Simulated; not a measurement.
# AuPr, PBE: a self-consistent calculation at fixed positions

Program: an electronic-structure code (development build), plane waves with its own PAW datasets. The cell is a known structure type with other elements put in, at an estimated volume. It was generated, and needn't be a real material.

## Input

Lengths are in Å, energies in eV and positions fractional. Keys for the starting density, mixing and convergence are left out.

```yaml
crystal:
  lattice:
    - [3.6275, 0.0, 0.0]
    - [0.0, 3.6275, 0.0]
    - [0.0, 0.0, 3.6275]
  atoms:
    - { symbol: Au, position: [0.0, 0.0, 0.0] }
    - { symbol: Pr, position: [0.5, 0.5, 0.5] }
kpoints:
  mp_grid: { grid: [5, 5, 5], shift: [0.5, 0.5, 0.5] }
magnetization:
  spin_polarized: false
scf:
  occupations: { method: fermi_dirac, width: 0.0659 }
  lower_state_search: "off"
hamiltonian:
  pseudopotentials: { kind: paw }
  xc: pbe
basis:
  ecutwfc: 420
```

## Result

- Free energy: -20084.6272 eV per cell, -10042.3136 eV per atom (its zero depends on the PAW datasets)
- Energy extrapolated to zero smearing: -20084.5124 eV per cell
- Valence electrons: 32
- k-points at the start of the run: 10
- Spin: not polarised

Electrons near each atom are the smooth valence density's integral over a sphere (radii in Å: Au 1.40, Pr 1.40). The spheres may overlap, only waves up to 11 Å⁻¹ are summed, and the values aren't ionic charges.

| Atom | Electrons |
|---|---|
| Au 1 | 17.91 |
| Pr 2 | 10.47 |

Long-wave Fourier components of the smooth valence density, as its integral over the cell times exp(-iG·r), in electrons:

| h k l | d, Å | Re | Im |
|---|---|---|---|
| 0 0 1 | 3.627 | 6.50 | 0.00 |
| 0 1 0 | 3.627 | 6.50 | 0.00 |
| 1 0 0 | 3.627 | 6.50 | 0.00 |
| 0 1 1 | 2.565 | 14.3 | 0.00 |
| 0 1 -1 | 2.565 | 14.3 | 0.00 |
| 1 0 1 | 2.565 | 14.3 | 0.00 |
| 1 0 -1 | 2.565 | 14.3 | 0.00 |
| 1 1 0 | 2.565 | 14.3 | 0.00 |
| 1 -1 0 | 2.565 | 14.3 | 0.00 |
| 1 1 1 | 2.094 | 4.65 | 0.00 |
| 1 1 -1 | 2.094 | 4.65 | 0.00 |
| 1 -1 1 | 2.094 | 4.65 | 0.00 |
| 1 -1 -1 | 2.094 | 4.65 | 0.00 |
| 0 0 2 | 1.814 | 7.53 | 0.00 |

This state isn't known to be the ground state.
